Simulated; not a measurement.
# AuIn2, r2SCAN: a self-consistent calculation at fixed positions

Program: an electronic-structure code (development build), plane waves with its own PAW datasets. The cell matches entry 9009001 of the Crystallography Open Database, at 1.036 times its volume per atom.

## Input

Lengths are in Å, energies in eV and positions fractional. Keys for the starting density, mixing and convergence are left out.

```yaml
crystal:
  lattice:
    - [0.0, 3.289604, 3.289604]
    - [3.289604, 0.0, 3.289604]
    - [3.289604, 3.289604, 0.0]
  atoms:
    - { symbol: Au, position: [0.0, 0.0, 0.0] }
    - { symbol: In, position: [0.25, 0.25, 0.25] }
    - { symbol: In, position: [0.75, 0.75, 0.75] }
kpoints:
  mp_grid: { grid: [5, 5, 5], shift: [0.0, 0.0, 0.0] }
magnetization:
  spin_polarized: false
scf:
  occupations: { method: fermi_dirac }
  lower_state_search: "off"
hamiltonian:
  pseudopotentials: { kind: paw }
  xc: r2scan
basis:
  ecutwfc: 500
```

## Result

- Free energy: -24388.0955 eV per cell, -8129.3652 eV per atom (its zero depends on the PAW datasets)
- Energy extrapolated to zero smearing: -24388.0736 eV per cell
- Valence electrons: 45
- k-points at the start of the run: 10
- Spin: not polarised

Electrons near each atom are the smooth valence density's integral over a sphere (radii in Å: Au 1.40, In 1.40). The spheres may overlap, only waves up to 11 Å⁻¹ are summed, and the values aren't ionic charges.

| Atom | Electrons |
|---|---|
| Au 1 | 17.98 |
| In 2 | 11.43 |
| In 3 | 11.43 |

Long-wave Fourier components of the smooth valence density, as its integral over the cell times exp(-iG·r), in electrons:

| h k l | d, Å | Re | Im |
|---|---|---|---|
| 0 0 1 | 3.799 | 13.9 | 0.00 |
| 0 1 0 | 3.799 | 13.9 | 0.00 |
| 1 0 0 | 3.799 | 13.9 | 0.00 |
| 1 1 1 | 3.799 | 13.9 | 0.00 |
| 0 1 1 | 3.290 | -3.63 | 0.00 |
| 1 0 1 | 3.290 | -3.63 | 0.00 |
| 1 1 0 | 3.290 | -3.63 | 0.00 |
| 0 1 -1 | 2.326 | 20.4 | 0.00 |
| 1 0 -1 | 2.326 | 20.4 | 0.00 |
| 1 1 2 | 2.326 | 20.4 | 0.00 |
| 1 2 1 | 2.326 | 20.4 | 0.00 |
| 1 -1 0 | 2.326 | 20.4 | 0.00 |
| 2 1 1 | 2.326 | 20.4 | 0.00 |
| 0 1 2 | 1.984 | 6.86 | 0.00 |

This state isn't known to be the ground state.
